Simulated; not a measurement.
# Ir2S4, r2SCAN0: a self-consistent calculation at fixed positions

Program: an electronic-structure code (development build), plane waves with its own PAW datasets. The cell is a known structure type with other elements put in, then strained and with its atoms displaced. It was generated, and needn't be a real material.

## Input

Lengths are in Å, energies in eV and positions fractional. Keys for the starting density, mixing and convergence are left out.

```yaml
crystal:
  lattice:
    - [5.604395, -0.029224, 0.105402]
    - [-0.029224, 5.445884, 0.02249]
    - [0.071366, 0.015228, 3.628503]
  atoms:
    - { symbol: Ir, position: [0.988191, 0.963234, 0.013916] }
    - { symbol: Ir, position: [0.498389, 0.489832, 0.538526] }
    - { symbol: S, position: [0.317038, 0.3277, 0.050704] }
    - { symbol: S, position: [0.209433, 0.784127, 0.502459] }
    - { symbol: S, position: [0.695449, 0.680551, 0.983759] }
    - { symbol: S, position: [0.830797, 0.198828, 0.513227] }
kpoints:
  mp_grid: { grid: [2, 2, 3], shift: [0, 0, 0] }
magnetization:
  spin_polarized: false
scf:
  occupations: { method: fermi_dirac }
hamiltonian:
  pseudopotentials: { kind: paw }
  xc: r2scan0
basis:
  ecutwfc: 500
```

## Result

The hybrid ran on the mesh above. Its free energy and density were then corrected to a 3×4×5 mesh, by adding the change that an r2SCAN run showed between the two meshes.

- Free energy: -27512.5592 eV per cell, -4585.4265 eV per atom (its zero depends on the PAW datasets)
- Valence electrons: 58
- k-points at the start of the run: 8
- Spin: not polarised

Electrons near each atom are the smooth valence density's integral over a sphere (radii in Å: Ir 1.40, S 1.32). The spheres may overlap, only waves up to 11 Å⁻¹ are summed, and the values aren't ionic charges.

| Atom | Electrons |
|---|---|
| Ir 1 | 16.07 |
| Ir 2 | 16.39 |
| S 3 | 5.53 |
| S 4 | 5.51 |
| S 5 | 5.59 |
| S 6 | 5.42 |

Long-wave Fourier components of the smooth valence density, as its integral over the cell times exp(-iG·r), in electrons:

| h k l | d, Å | Re | Im |
|---|---|---|---|
| 1 0 0 | 5.601 | -0.03 | 0.60 |
| 0 1 0 | 5.446 | -1.97 | 2.56 |
| 1 -1 0 | 3.926 | 25.5 | -1.59 |
| 1 1 0 | 3.883 | 25.8 | 4.35 |
| 0 0 1 | 3.626 | -0.02 | 1.39 |
| 1 0 1 | 3.099 | 15.0 | -1.64 |
| 0 1 1 | 3.030 | 15.3 | 0.08 |
| 0 1 -1 | 3.006 | 16.0 | 5.82 |
| 1 0 -1 | 2.992 | 16.6 | 4.13 |
| 2 0 0 | 2.800 | 12.1 | 2.70 |
| 0 2 0 | 2.723 | 10.7 | 4.94 |
| 1 1 1 | 2.695 | -6.11 | 4.38 |
| 1 -1 1 | 2.692 | 7.33 | -0.78 |
| 1 -1 -1 | 2.637 | 7.13 | -2.29 |

This state isn't known to be the ground state.
